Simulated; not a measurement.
# Nd2Pd2K2O6, PBE: a self-consistent calculation at fixed positions

Program: an electronic-structure code (development build), plane waves with its own PAW datasets. The cell is disordered. It was generated, and needn't be a real material.

## Input

Lengths are in Å, energies in eV and positions fractional. Keys for the starting density, mixing and convergence are left out.

```yaml
crystal:
  lattice:
    - [6.482634, -0.232422, 1.648606]
    - [0.157481, 5.28688, -0.727815]
    - [-1.085066, -1.177254, 5.644267]
  atoms:
    - { symbol: Nd, position: [0.425761, 0.358309, 0.972523] }
    - { symbol: Nd, position: [0.356298, 0.980553, 0.313179] }
    - { symbol: Pd, position: [0.836141, 0.198727, 0.878623] }
    - { symbol: Pd, position: [0.638566, 0.536774, 0.605084] }
    - { symbol: K, position: [0.024188, 0.447931, 0.332818] }
    - { symbol: K, position: [0.012535, 0.730056, 0.919518] }
    - { symbol: O, position: [0.877722, 0.114093, 0.505597] }
    - { symbol: O, position: [0.711094, 0.949022, 0.162794] }
    - { symbol: O, position: [0.353519, 0.896741, 0.704068] }
    - { symbol: O, position: [0.075041, 0.014164, 0.619808] }
    - { symbol: O, position: [0.715102, 0.618538, 0.186368] }
    - { symbol: O, position: [0.232659, 0.381138, 0.638656] }
kpoints:
  mp_grid: { grid: [3, 4, 3], shift: [0.5, 0.0, 0.0] }
magnetization:
  spin_polarized: false
scf:
  occupations: { method: fermi_dirac }
  lower_state_search: "off"
hamiltonian:
  pseudopotentials: { kind: paw }
  xc: pbe
basis:
  ecutwfc: 420
```

## Result

- Free energy: -35075.3722 eV per cell, -2922.9477 eV per atom (its zero depends on the PAW datasets)
- Energy extrapolated to zero smearing: -35074.7944 eV per cell
- Valence electrons: 118
- k-points at the start of the run: 19
- Spin: not polarised

Electrons near each atom are the smooth valence density's integral over a sphere (radii in Å: Nd 1.40, Pd 1.40, K 1.40, O 0.95). The spheres may overlap, only waves up to 11 Å⁻¹ are summed, and the values aren't ionic charges.

| Atom | Electrons |
|---|---|
| Nd 1 | 11.61 |
| Nd 2 | 11.55 |
| Pd 3 | 17.24 |
| Pd 4 | 16.97 |
| K 5 | 8.03 |
| K 6 | 8.02 |
| O 7 | 5.43 |
| O 8 | 5.40 |
| O 9 | 5.45 |
| O 10 | 5.46 |
| O 11 | 5.43 |
| O 12 | 5.50 |

Long-wave Fourier components of the smooth valence density, as its integral over the cell times exp(-iG·r), in electrons:

| h k l | d, Å | Re | Im |
|---|---|---|---|
| 1 0 0 | 6.678 | -0.72 | 12.8 |
| 0 0 1 | 5.519 | -1.66 | 13.6 |
| 0 1 0 | 5.029 | -2.97 | -12.0 |
| 0 1 -1 | 4.549 | -7.54 | 0.07 |
| 1 0 1 | 4.373 | -1.65 | 10.1 |
| 1 0 -1 | 4.144 | 4.46 | 2.85 |
| 1 -1 0 | 4.054 | 4.87 | -2.77 |
| 1 1 0 | 3.982 | 10.8 | -13.4 |
| 1 -1 1 | 3.873 | -6.87 | 10.1 |
| 1 1 -1 | 3.655 | 1.40 | -1.54 |
| 2 0 0 | 3.339 | -6.10 | 9.61 |
| 0 1 1 | 3.220 | 10.6 | -8.80 |
| 2 0 1 | 2.929 | 1.23 | 14.3 |
| 1 1 1 | 2.924 | 3.87 | 42.7 |

This state isn't known to be the ground state.
